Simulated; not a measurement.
# V2O4, PBE +U: a self-consistent calculation at fixed positions

Program: an electronic-structure code (development build), plane waves with its own PAW datasets. The cell is a known structure type with other elements put in, at an estimated volume. It was generated, and needn't be a real material.

## Input

Lengths are in Å, energies in eV and positions fractional. Keys for the starting density, mixing and convergence are left out.

```yaml
crystal:
  lattice:
    - [4.54156722, 0.0, 0.0]
    - [0.0, 4.54156722, 0.0]
    - [0.0, 0.0, 2.98540683]
  atoms:
    - { symbol: V, position: [0.0, 0.0, 0.0], spin: 1.0 }
    - { symbol: V, position: [0.5, 0.5, 0.5], spin: 1.0 }
    - { symbol: O, position: [0.304, 0.304, 0.0] }
    - { symbol: O, position: [0.696, 0.696, 0.0] }
    - { symbol: O, position: [0.804, 0.196, 0.5] }
    - { symbol: O, position: [0.196, 0.804, 0.5] }
kpoints:
  mp_grid: { grid: [4, 4, 6], shift: [0.0, 0.0, 0.5] }
magnetization:
  spin_polarized: true
scf:
  occupations: { method: fermi_dirac }
hamiltonian:
  pseudopotentials: { kind: paw }
  xc: pbe
  hubbard:
    projectors: all-electron-ortho-atomic
    sites: [{ species: V, l: d, u_eff: 6.85 }]
basis:
  ecutwfc: 420
```

## Result

- Free energy: -8087.5352 eV per cell, -1347.9225 eV per atom (its zero depends on the PAW datasets)
- Energy extrapolated to zero smearing: -8087.5351 eV per cell
- Valence electrons: 50
- k-points at the start of the run: 18
- Spin: collinear
- Total spin moment of the cell: about 2.0 μB

Electrons near each atom are the smooth valence density's integral over a sphere (radii in Å: V 1.40, O 0.95). The spheres may overlap, only waves up to 11 Å⁻¹ are summed, and the values aren't ionic charges. The spin moments are the program's own, from other spheres that don't overlap.

| Atom | Electrons | Spin moment, μB |
|---|---|---|
| V 1 | 12.97 | 0.92 |
| V 2 | 12.97 | 0.92 |
| O 3 | 5.78 | -0.08 |
| O 4 | 5.78 | -0.08 |
| O 5 | 5.78 | -0.08 |
| O 6 | 5.78 | -0.08 |

Long-wave Fourier components of the smooth valence density, as its integral over the cell times exp(-iG·r), in electrons:

| h k l | d, Å | Re | Im |
|---|---|---|---|
| 1 1 0 | 3.211 | 18.9 | 0.00 |
| 1 -1 0 | 3.211 | 18.9 | 0.00 |
| 0 1 1 | 2.495 | 8.74 | 0.00 |
| 0 1 -1 | 2.495 | 8.74 | 0.00 |
| 1 0 1 | 2.495 | 8.74 | 0.00 |
| 1 0 -1 | 2.495 | 8.74 | 0.00 |
| 0 2 0 | 2.271 | 1.88 | 0.00 |
| 2 0 0 | 2.271 | 1.88 | 0.00 |
| 1 1 1 | 2.187 | -12.1 | 0.00 |
| 1 1 -1 | 2.187 | -12.1 | 0.00 |
| 1 -1 1 | 2.187 | 12.1 | 0.00 |
| 1 -1 -1 | 2.187 | 12.1 | 0.00 |
| 1 2 0 | 2.031 | 7.56 | 0.00 |
| 1 -2 0 | 2.031 | -7.56 | 0.00 |

This state isn't known to be the ground state.
